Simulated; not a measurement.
# Ba3Al2Cl2O5, r2SCAN: a self-consistent calculation at fixed positions

Program: an electronic-structure code (development build), plane waves with its own PAW datasets. The cell is a known structure type with other elements put in, then strained and with its atoms displaced. It was generated, and needn't be a real material.

## Input

Lengths are in Å, energies in eV and positions fractional. Keys for the starting density, mixing and convergence are left out.

```yaml
crystal:
  lattice:
    - [0.027391, 4.191717, -0.007674]
    - [4.119715, 0.027391, -0.055076]
    - [2.235619, 2.132134, -11.55467]
  atoms:
    - { symbol: Ba, position: [0.496945, 0.487859, 0.002476] }
    - { symbol: Ba, position: [0.339493, 0.328824, 0.324288] }
    - { symbol: Ba, position: [0.649339, 0.637521, 0.681752] }
    - { symbol: Al, position: [0.090784, 0.087923, 0.827499] }
    - { symbol: Al, position: [0.918728, 0.920228, 0.162369] }
    - { symbol: Cl, position: [0.215425, 0.199897, 0.605537] }
    - { symbol: Cl, position: [0.812636, 0.823087, 0.402521] }
    - { symbol: O, position: [0.591643, 0.097196, 0.804703] }
    - { symbol: O, position: [0.036816, 0.590603, 0.820367] }
    - { symbol: O, position: [0.437864, 0.8716, 0.179406] }
    - { symbol: O, position: [0.89646, 0.388043, 0.185984] }
    - { symbol: O, position: [0.024877, 0.033543, 0.0042] }
kpoints:
  mp_grid: { grid: [5, 5, 2], shift: [0.5, 0.0, 0.5] }
magnetization:
  spin_polarized: false
scf:
  occupations: { method: fermi_dirac }
  lower_state_search: "off"
hamiltonian:
  pseudopotentials: { kind: paw }
  xc: r2scan
basis:
  ecutwfc: 500
```

## Result

- Free energy: -24005.4021 eV per cell, -2000.4502 eV per atom (its zero depends on the PAW datasets)
- Energy extrapolated to zero smearing: -24005.4021 eV per cell
- Valence electrons: 80
- k-points at the start of the run: 25
- Spin: not polarised

Electrons near each atom are the smooth valence density's integral over a sphere (radii in Å: Ba 1.40, Al 1.40, Cl 1.28, O 0.95). The spheres may overlap, only waves up to 11 Å⁻¹ are summed, and the values aren't ionic charges.

| Atom | Electrons |
|---|---|
| Ba 1 | 7.37 |
| Ba 2 | 7.47 |
| Ba 3 | 7.53 |
| Al 4 | 2.28 |
| Al 5 | 2.67 |
| Cl 6 | 6.33 |
| Cl 7 | 6.32 |
| O 8 | 5.72 |
| O 9 | 5.71 |
| O 10 | 5.71 |
| O 11 | 5.71 |
| O 12 | 5.76 |

Long-wave Fourier components of the smooth valence density, as its integral over the cell times exp(-iG·r), in electrons:

| h k l | d, Å | Re | Im |
|---|---|---|---|
| 0 0 1 | 11.520 | 8.49 | 0.32 |
| 0 0 2 | 5.760 | -10.1 | -1.02 |
| 1 0 1 | 4.126 | -0.89 | 0.40 |
| 1 0 0 | 4.121 | -1.57 | 1.46 |
| 0 1 1 | 4.073 | -1.31 | -1.35 |
| 0 1 0 | 4.035 | -1.25 | -2.23 |
| 0 0 3 | 3.840 | 1.98 | -2.48 |
| 1 0 2 | 3.685 | 2.76 | -0.46 |
| 1 0 -1 | 3.674 | 3.22 | -0.03 |
| 0 1 2 | 3.671 | 2.99 | -0.18 |
| 0 1 -1 | 3.589 | 1.06 | 0.19 |
| 0 1 3 | 3.113 | 5.05 | -4.90 |
| 1 0 3 | 3.106 | 5.01 | -3.11 |
| 1 0 -2 | 3.095 | 6.01 | -4.87 |

This state isn't known to be the ground state.
